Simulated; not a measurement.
# Sr4H8, r2SCAN: a self-consistent calculation at fixed positions

Program: an electronic-structure code (development build), plane waves with its own PAW datasets. The cell matches entry 4030810 of the Crystallography Open Database, at 0.985 times its volume per atom.

## Input

Lengths are in Å, energies in eV and positions fractional. Keys for the starting density, mixing and convergence are left out.

```yaml
crystal:
  lattice:
    - [6.329652, 0.0, 0.0]
    - [0.0, 3.837992, 0.0]
    - [0.0, 0.0, 7.26701]
  atoms:
    - { symbol: Sr, position: [0.2607, 0.25, 0.8895] }
    - { symbol: Sr, position: [0.2393, 0.75, 0.3895] }
    - { symbol: Sr, position: [0.7607, 0.25, 0.6105] }
    - { symbol: Sr, position: [0.7393, 0.75, 0.1105] }
    - { symbol: H, position: [0.63, 0.25, 0.92] }
    - { symbol: H, position: [0.87, 0.75, 0.42] }
    - { symbol: H, position: [0.13, 0.25, 0.58] }
    - { symbol: H, position: [0.37, 0.75, 0.08] }
    - { symbol: H, position: [0.05, 0.25, 0.17] }
    - { symbol: H, position: [0.45, 0.75, 0.67] }
    - { symbol: H, position: [0.55, 0.25, 0.33] }
    - { symbol: H, position: [0.95, 0.75, 0.83] }
kpoints:
  mp_grid: { grid: [3, 5, 3], shift: [0.5, 0.0, 0.0] }
magnetization:
  spin_polarized: false
scf:
  occupations: { method: fermi_dirac }
  lower_state_search: "off"
hamiltonian:
  pseudopotentials: { kind: paw }
  xc: r2scan
basis:
  ecutwfc: 500
```

## Result

- Free energy: -14355.8294 eV per cell, -1196.3191 eV per atom (its zero depends on the PAW datasets)
- Energy extrapolated to zero smearing: -14355.8294 eV per cell
- Valence electrons: 48
- k-points at the start of the run: 12
- Spin: not polarised

Electrons near each atom are the smooth valence density's integral over a sphere (radii in Å: Sr 1.40, H 0.66). The spheres may overlap, only waves up to 11 Å⁻¹ are summed, and the values aren't ionic charges.

| Atom | Electrons |
|---|---|
| Sr 1 | 8.04 |
| Sr 2 | 8.04 |
| Sr 3 | 8.04 |
| Sr 4 | 8.04 |
| H 5 | 0.69 |
| H 6 | 0.69 |
| H 7 | 0.69 |
| H 8 | 0.69 |
| H 9 | 0.64 |
| H 10 | 0.64 |
| H 11 | 0.64 |
| H 12 | 0.64 |

Long-wave Fourier components of the smooth valence density, as its integral over the cell times exp(-iG·r), in electrons:

| h k l | d, Å | Re | Im |
|---|---|---|---|
| 1 0 1 | 4.773 | -2.09 | 0.00 |
| 1 0 -1 | 4.773 | -2.09 | 0.00 |
| 0 0 2 | 3.634 | 4.20 | 0.00 |
| 0 1 1 | 3.394 | 12.2 | 0.00 |
| 0 1 -1 | 3.394 | -12.2 | 0.00 |
| 2 0 0 | 3.165 | -17.1 | 0.00 |
| 1 0 2 | 3.151 | 16.2 | 0.00 |
| 1 0 -2 | 3.151 | -16.2 | 0.00 |
| 1 1 1 | 2.991 | -12.6 | 0.00 |
| 1 1 -1 | 2.991 | -12.6 | 0.00 |
| 1 -1 1 | 2.991 | 12.6 | 0.00 |
| 1 -1 -1 | 2.991 | 12.6 | 0.00 |
| 2 0 1 | 2.902 | -1.54 | 0.00 |
| 2 0 -1 | 2.902 | 1.54 | 0.00 |

This state isn't known to be the ground state.
